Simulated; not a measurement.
# K2F10, PBE: a self-consistent calculation at fixed positions

Program: an electronic-structure code (development build), plane waves with its own PAW datasets. The cell is strained, with displaced atoms. It was generated, and needn't be a real material.

## Input

Lengths are in Å, energies in eV and positions fractional. Keys for the starting density, mixing and convergence are left out.

```yaml
crystal:
  lattice:
    - [0.028493, 6.370926, 0.036716]
    - [6.314123, 0.028493, -0.079733]
    - [3.253343, 3.161933, -6.495993]
  atoms:
    - { symbol: K, position: [0.918012, 0.667881, 0.754292] }
    - { symbol: K, position: [0.126423, 0.332444, 0.24759] }
    - { symbol: F, position: [0.292857, 0.096555, 0.790416] }
    - { symbol: F, position: [0.535728, 0.854717, 0.289691] }
    - { symbol: F, position: [0.53422, 0.227457, 0.032143] }
    - { symbol: F, position: [0.797793, 0.44124, 0.535393] }
    - { symbol: F, position: [0.922335, 0.698892, 0.029312] }
    - { symbol: F, position: [0.218025, 0.933209, 0.600862] }
    - { symbol: F, position: [0.553091, 0.759138, 0.891819] }
    - { symbol: F, position: [0.271782, 0.559242, 0.437092] }
    - { symbol: F, position: [0.027194, 0.320402, 0.930161] }
    - { symbol: F, position: [0.79352, 0.957144, 0.451823] }
kpoints:
  mp_grid: { grid: [3, 3, 3], shift: [0.0, 0.0, 0.0] }
magnetization:
  spin_polarized: false
scf:
  occupations: { method: tetrahedron }
  lower_state_search: "off"
hamiltonian:
  pseudopotentials: { kind: paw }
  xc: pbe
basis:
  ecutwfc: 420
```

## Result

- Free energy: -11133.4807 eV per cell, -927.7901 eV per atom (its zero depends on the PAW datasets)
- Valence electrons: 88
- k-points at the start of the run: 14
- Spin: not polarised

Electrons near each atom are the smooth valence density's integral over a sphere (radii in Å: K 1.40, F 0.96). The spheres may overlap, only waves up to 11 Å⁻¹ are summed, and the values aren't ionic charges.

| Atom | Electrons |
|---|---|
| K 1 | 8.07 |
| K 2 | 7.80 |
| F 3 | 6.24 |
| F 4 | 6.24 |
| F 5 | 6.34 |
| F 6 | 6.35 |
| F 7 | 6.39 |
| F 8 | 6.41 |
| F 9 | 6.37 |
| F 10 | 6.33 |
| F 11 | 6.38 |
| F 12 | 6.37 |

Long-wave Fourier components of the smooth valence density, as its integral over the cell times exp(-iG·r), in electrons:

| h k l | d, Å | Re | Im |
|---|---|---|---|
| 0 0 1 | 6.473 | 0.29 | 5.41 |
| 1 0 0 | 5.743 | 7.20 | -1.14 |
| 0 1 1 | 5.731 | -7.93 | -3.10 |
| 1 0 1 | 5.689 | -1.49 | 7.90 |
| 0 1 0 | 5.618 | -1.36 | 6.25 |
| 1 1 1 | 4.505 | -4.44 | -0.05 |
| 1 -1 0 | 4.463 | -3.30 | -0.12 |
| 1 -1 -1 | 3.720 | -19.2 | -6.38 |
| 1 1 2 | 3.715 | 17.9 | 2.34 |
| 1 1 0 | 3.680 | -22.4 | -5.74 |
| 1 -1 1 | 3.630 | 24.5 | -3.99 |
| 0 1 2 | 3.605 | -10.2 | -2.54 |
| 1 0 -1 | 3.592 | -2.83 | -3.08 |
| 1 0 2 | 3.553 | 1.72 | 6.96 |

This state isn't known to be the ground state.
